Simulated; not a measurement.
# Sc2Fe2As2O2, PBE +U: a self-consistent calculation at fixed positions

Program: an electronic-structure code (development build), plane waves with its own PAW datasets. The cell is a known structure type with other elements put in, then strained and with its atoms displaced. It was generated, and needn't be a real material.

## Input

Lengths are in Å, energies in eV and positions fractional. Keys for the starting density, mixing and convergence are left out.

```yaml
crystal:
  lattice:
    - [3.858083, -0.003549, 0.028481]
    - [-0.003549, 3.860504, -0.001676]
    - [0.061693, -0.00363, 8.420914]
  atoms:
    - { symbol: Sc, position: [0.211107, 0.262593, 0.144375] }
    - { symbol: Sc, position: [0.724458, 0.790316, 0.856329] }
    - { symbol: Fe, position: [0.715891, 0.253861, 0.499122] }
    - { symbol: Fe, position: [0.262094, 0.743747, 0.502064] }
    - { symbol: As, position: [0.185836, 0.247648, 0.649705] }
    - { symbol: As, position: [0.792349, 0.747593, 0.343315] }
    - { symbol: O, position: [0.718723, 0.211644, 0.984548] }
    - { symbol: O, position: [0.228399, 0.741709, 0.997134] }
kpoints:
  mp_grid: { grid: [5, 5, 2], shift: [0.0, 0.5, 0.5] }
magnetization:
  spin_polarized: false
scf:
  occupations: { method: fermi_dirac }
  lower_state_search: "off"
hamiltonian:
  pseudopotentials: { kind: paw }
  xc: pbe
  hubbard:
    projectors: all-electron-ortho-atomic
    sites: [{ species: Fe, l: d, u: 3.18, j: 0.74 }]
basis:
  ecutwfc: 420
```

## Result

- Free energy: -24081.6303 eV per cell, -3010.2038 eV per atom (its zero depends on the PAW datasets)
- Energy extrapolated to zero smearing: -24081.5673 eV per cell
- Valence electrons: 96
- k-points at the start of the run: 25
- Spin: not polarised

Electrons near each atom are the smooth valence density's integral over a sphere (radii in Å: Sc 1.40, Fe 1.40, As 1.40, O 0.95). The spheres may overlap, only waves up to 11 Å⁻¹ are summed, and the values aren't ionic charges.

| Atom | Electrons |
|---|---|
| Sc 1 | 9.30 |
| Sc 2 | 9.59 |
| Fe 3 | 16.14 |
| Fe 4 | 16.14 |
| As 5 | 14.48 |
| As 6 | 14.41 |
| O 7 | 5.64 |
| O 8 | 5.61 |

Eigenvalues of the Hubbard occupation matrices (for one spin):

- Fe 3 3d: 0.62 0.67 0.69 0.78 0.81
- Fe 4 3d: 0.62 0.65 0.72 0.76 0.81

Long-wave Fourier components of the smooth valence density, as its integral over the cell times exp(-iG·r), in electrons:

| h k l | d, Å | Re | Im |
|---|---|---|---|
| 0 0 1 | 8.420 | -22.7 | 0.41 |
| 0 0 2 | 4.210 | 25.3 | 0.70 |
| 0 1 0 | 3.861 | 1.43 | -0.05 |
| 1 0 0 | 3.858 | 4.19 | 0.35 |
| 1 0 1 | 3.527 | 5.64 | -0.87 |
| 0 1 -1 | 3.510 | -4.99 | -1.72 |
| 0 1 1 | 3.508 | 9.94 | 2.70 |
| 1 0 -1 | 3.488 | -6.62 | 1.61 |
| 1 0 2 | 2.865 | -35.5 | -5.02 |
| 0 1 -2 | 2.847 | 28.3 | -2.38 |
| 0 1 2 | 2.844 | -28.6 | 1.32 |
| 1 0 -2 | 2.824 | 23.6 | 2.50 |
| 0 0 3 | 2.807 | -5.69 | 3.06 |
| 1 -1 0 | 2.731 | -1.27 | 3.66 |

This state isn't known to be the ground state.
